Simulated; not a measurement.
# H2Sm2C2, PBE: a self-consistent calculation at fixed positions

Program: an electronic-structure code (development build), plane waves with its own PAW datasets. The cell is a known structure type with other elements put in, at an estimated volume. It was generated, and needn't be a real material.

## Input

Lengths are in Å, energies in eV and positions fractional. Keys for the starting density, mixing and convergence are left out.

```yaml
crystal:
  lattice:
    - [1.67680904, 2.9043185, 0.0]
    - [-1.67680904, 2.9043185, 0.0]
    - [-1.67680904, 0.9681035, 8.20361081]
  atoms:
    - { symbol: H, position: [0.198, 0.604, 0.594] }
    - { symbol: H, position: [0.802, 0.396, 0.406] }
    - { symbol: Sm, position: [0.3893, 0.2214, 0.1679] }
    - { symbol: Sm, position: [0.6107, 0.7786, 0.8321] }
    - { symbol: C, position: [0.11723, 0.76554, 0.35169] }
    - { symbol: C, position: [0.88277, 0.23446, 0.64831] }
kpoints:
  mp_grid: { grid: [6, 6, 3], shift: [0.0, 0.5, 0.0] }
magnetization:
  spin_polarized: true
scf:
  occupations: { method: fermi_dirac, width: 0.0652 }
hamiltonian:
  pseudopotentials: { kind: paw }
  xc: pbe
basis:
  ecutwfc: 420
```

## Result

- Free energy: -17014.3139 eV per cell, -2835.7190 eV per atom (its zero depends on the PAW datasets)
- Energy extrapolated to zero smearing: -17014.2253 eV per cell
- Valence electrons: 42
- k-points at the start of the run: 33
- Spin: collinear
- Total spin moment of the cell: about 10.0 μB

Electrons near each atom are the smooth valence density's integral over a sphere (radii in Å: H 0.66, Sm 1.40, C 1.06). The spheres may overlap, only waves up to 11 Å⁻¹ are summed, and the values aren't ionic charges. The spin moments are the program's own, from other spheres that don't overlap.

| Atom | Electrons | Spin moment, μB |
|---|---|---|
| H 1 | 0.45 | 0.01 |
| H 2 | 0.45 | 0.01 |
| Sm 3 | 14.02 | 5.29 |
| Sm 4 | 14.02 | 5.29 |
| C 5 | 3.40 | -0.58 |
| C 6 | 3.40 | -0.58 |

Long-wave Fourier components of the smooth valence density, as its integral over the cell times exp(-iG·r), in electrons:

| h k l | d, Å | Re | Im |
|---|---|---|---|
| 0 0 1 | 8.204 | 8.21 | 0.00 |
| 0 0 2 | 4.102 | -12.7 | 0.00 |
| 0 1 1 | 2.884 | -9.18 | 0.00 |
| 1 0 0 | 2.884 | -9.18 | 0.00 |
| 1 1 0 | 2.884 | -9.18 | 0.00 |
| 0 1 0 | 2.827 | 2.58 | 0.00 |
| 1 0 -1 | 2.827 | 2.58 | 0.00 |
| 1 1 1 | 2.827 | 2.58 | 0.00 |
| 0 0 3 | 2.735 | -11.8 | 0.00 |
| 0 1 2 | 2.626 | -17.7 | 0.00 |
| 1 0 1 | 2.626 | -17.7 | 0.00 |
| 1 1 -1 | 2.626 | -17.7 | 0.00 |
| 0 1 -1 | 2.501 | 11.2 | 0.00 |
| 1 0 -2 | 2.501 | 11.2 | 0.00 |

This state isn't known to be the ground state. An open f shell has many self-consistent states, and a run often ends in a higher one.
